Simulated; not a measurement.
# Br2NC5H3, a composed functional: a self-consistent calculation at fixed positions

Program: an electronic-structure code (development build), plane waves with its own PAW datasets. The cell is a known structure type with other elements put in, then strained and with its atoms displaced. It was generated, and needn't be a real material.

## Input

Lengths are in Å, energies in eV and positions fractional. Keys for the starting density, mixing and convergence are left out.

```yaml
crystal:
  lattice:
    - [-3.247892, 0.080447, 3.005705]
    - [3.291425, 0.045154, 3.05351]
    - [-0.022353, 8.359391, 3.202027]
  atoms:
    - { symbol: Br, position: [0.066999, 0.051867, 0.635879] }
    - { symbol: Br, position: [0.684436, 0.687686, 0.338288] }
    - { symbol: "N", position: [0.790388, 0.778259, 0.002032] }
    - { symbol: C, position: [0.71587, 0.733638, 0.885191] }
    - { symbol: C, position: [0.583474, 0.605497, 0.140516] }
    - { symbol: C, position: [0.525074, 0.525937, 0.860924] }
    - { symbol: C, position: [0.368407, 0.36587, 0.165881] }
    - { symbol: H, position: [0.517002, 0.509189, 0.739413] }
    - { symbol: H, position: [0.244858, 0.210694, 0.25633] }
    - { symbol: C, position: [0.357262, 0.329393, 0.9981] }
    - { symbol: H, position: [0.174815, 0.162879, 0.994237] }
kpoints:
  mp_grid: { grid: [4, 4, 2], shift: [0.0, 0.5, 0.5] }
magnetization:
  spin_polarized: false
scf:
  occupations: { method: fermi_dirac }
  lower_state_search: "off"
hamiltonian:
  pseudopotentials: { kind: paw }
  xc: { exchange: r2scan, correlation: pbe }
basis:
  ecutwfc: 500
```

## Result

- Free energy: -7273.1810 eV per cell, -661.1983 eV per atom (its zero depends on the PAW datasets)
- Energy extrapolated to zero smearing: -7273.1810 eV per cell
- Valence electrons: 42
- k-points at the start of the run: 16
- Spin: not polarised

Electrons near each atom are the smooth valence density's integral over a sphere (radii in Å: Br 1.40, N 1.02, C 1.06, H 0.66). The spheres may overlap, only waves up to 11 Å⁻¹ are summed, and the values aren't ionic charges.

| Atom | Electrons |
|---|---|
| Br 1 | 5.99 |
| Br 2 | 6.11 |
| N 3 | 5.70 |
| C 4 | 4.91 |
| C 5 | 4.72 |
| C 6 | 5.01 |
| C 7 | 4.78 |
| H 8 | 0.82 |
| H 9 | 1.09 |
| C 10 | 4.61 |
| H 11 | 0.89 |

Long-wave Fourier components of the smooth valence density, as its integral over the cell times exp(-iG·r), in electrons:

| h k l | d, Å | Re | Im |
|---|---|---|---|
| 0 0 1 | 8.291 | 11.1 | -1.31 |
| 0 1 1 | 4.346 | -5.76 | 6.84 |
| 1 0 1 | 4.303 | -6.11 | 7.12 |
| 0 1 0 | 4.296 | -5.90 | 5.58 |
| 1 0 0 | 4.222 | -6.98 | 4.93 |
| 0 0 2 | 4.145 | 1.46 | -0.17 |
| 0 1 2 | 3.518 | -4.97 | -3.05 |
| 1 0 2 | 3.513 | -5.41 | -2.84 |
| 0 1 -1 | 3.440 | -6.30 | -1.85 |
| 1 0 -1 | 3.385 | -6.55 | -1.70 |
| 1 -1 0 | 3.269 | 24.2 | -0.60 |
| 1 -1 1 | 3.053 | 9.02 | -0.98 |
| 1 -1 -1 | 3.030 | 8.62 | 0.51 |
| 1 1 1 | 3.027 | -3.11 | 8.71 |

This state isn't known to be the ground state.
